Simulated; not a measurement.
# P2Rb2H4O8, a composed functional: a self-consistent calculation at fixed positions

Program: an electronic-structure code (development build), plane waves with its own PAW datasets. The cell is strained, with displaced atoms. It was generated, and needn't be a real material.

## Input

Lengths are in Å, energies in eV and positions fractional. Keys for the starting density, mixing and convergence are left out.

```yaml
crystal:
  lattice:
    - [6.169946, 0.115749, 4.544735]
    - [0.085948, 6.375981, 0.041275]
    - [-1.527769, 0.008394, 4.470025]
  atoms:
    - { symbol: P, position: [0.256045, 0.748594, 0.292481] }
    - { symbol: P, position: [0.747197, 0.248072, 0.698795] }
    - { symbol: Rb, position: [0.259955, 0.244216, 0.786933] }
    - { symbol: Rb, position: [0.728691, 0.743139, 0.198556] }
    - { symbol: H, position: [0.424814, 0.751384, 0.795162] }
    - { symbol: H, position: [0.591063, 0.252422, 0.228086] }
    - { symbol: O, position: [0.394481, 0.756745, 0.007637] }
    - { symbol: O, position: [0.598886, 0.237924, 0.006617] }
    - { symbol: O, position: [0.335306, 0.736845, 0.52554] }
    - { symbol: O, position: [0.670876, 0.241935, 0.479427] }
    - { symbol: H, position: [0.001143, 0.507585, 0.509204] }
    - { symbol: H, position: [0.00491, 0.005299, 0.534843] }
    - { symbol: O, position: [0.127785, 0.555075, 0.305437] }
    - { symbol: O, position: [0.878417, 0.038913, 0.700554] }
    - { symbol: O, position: [0.872963, 0.451762, 0.703036] }
    - { symbol: O, position: [0.138324, 0.946363, 0.299516] }
kpoints:
  mp_grid: { grid: [3, 3, 4], shift: [0.5, 0.5, 0.0] }
magnetization:
  spin_polarized: false
scf:
  occupations: { method: gaussian, width: 0.0255 }
  lower_state_search: "off"
hamiltonian:
  pseudopotentials: { kind: paw }
  xc: { exchange: { b88: 0.71, slater: 0.29 }, correlation: lyp }
basis:
  ecutwfc: 420
```

## Result

- Free energy: -12536.9863 eV per cell, -783.5616 eV per atom (its zero depends on the PAW datasets)
- Energy extrapolated to zero smearing: -12536.9863 eV per cell
- Valence electrons: 80
- k-points at the start of the run: 19
- Spin: not polarised

Electrons near each atom are the smooth valence density's integral over a sphere (radii in Å: P 1.39, Rb 1.40, H 0.66, O 0.95). The spheres may overlap, only waves up to 11 Å⁻¹ are summed, and the values aren't ionic charges.

| Atom | Electrons |
|---|---|
| P 1 | 10.92 |
| P 2 | 9.88 |
| Rb 3 | 7.43 |
| Rb 4 | 7.44 |
| H 5 | 1.04 |
| H 6 | 0.89 |
| O 7 | 6.19 |
| O 8 | 6.01 |
| O 9 | 6.04 |
| O 10 | 6.13 |
| H 11 | 0.85 |
| H 12 | 0.93 |
| O 13 | 5.91 |
| O 14 | 5.92 |
| O 15 | 5.85 |
| O 16 | 5.95 |

Long-wave Fourier components of the smooth valence density, as its integral over the cell times exp(-iG·r), in electrons:

| h k l | d, Å | Re | Im |
|---|---|---|---|
| 1 0 0 | 7.306 | -0.30 | -0.64 |
| 0 1 0 | 6.374 | 0.57 | 0.83 |
| 1 1 0 | 4.876 | 14.5 | -0.29 |
| 1 -1 0 | 4.733 | -15.3 | 0.17 |
| 0 0 1 | 4.505 | -5.94 | -0.05 |
| 1 0 1 | 4.484 | -16.4 | 1.79 |
| 1 1 1 | 3.690 | -4.31 | -1.29 |
| 0 1 -1 | 3.689 | -16.7 | -0.01 |
| 0 1 1 | 3.669 | 18.2 | 0.71 |
| 2 0 0 | 3.653 | -16.0 | -0.33 |
| 1 -1 1 | 3.646 | 2.78 | 0.76 |
| 1 0 -1 | 3.404 | -2.51 | -0.78 |
| 2 0 1 | 3.378 | -16.4 | 0.82 |
| 2 1 0 | 3.211 | -10.8 | -0.68 |

This state isn't known to be the ground state.
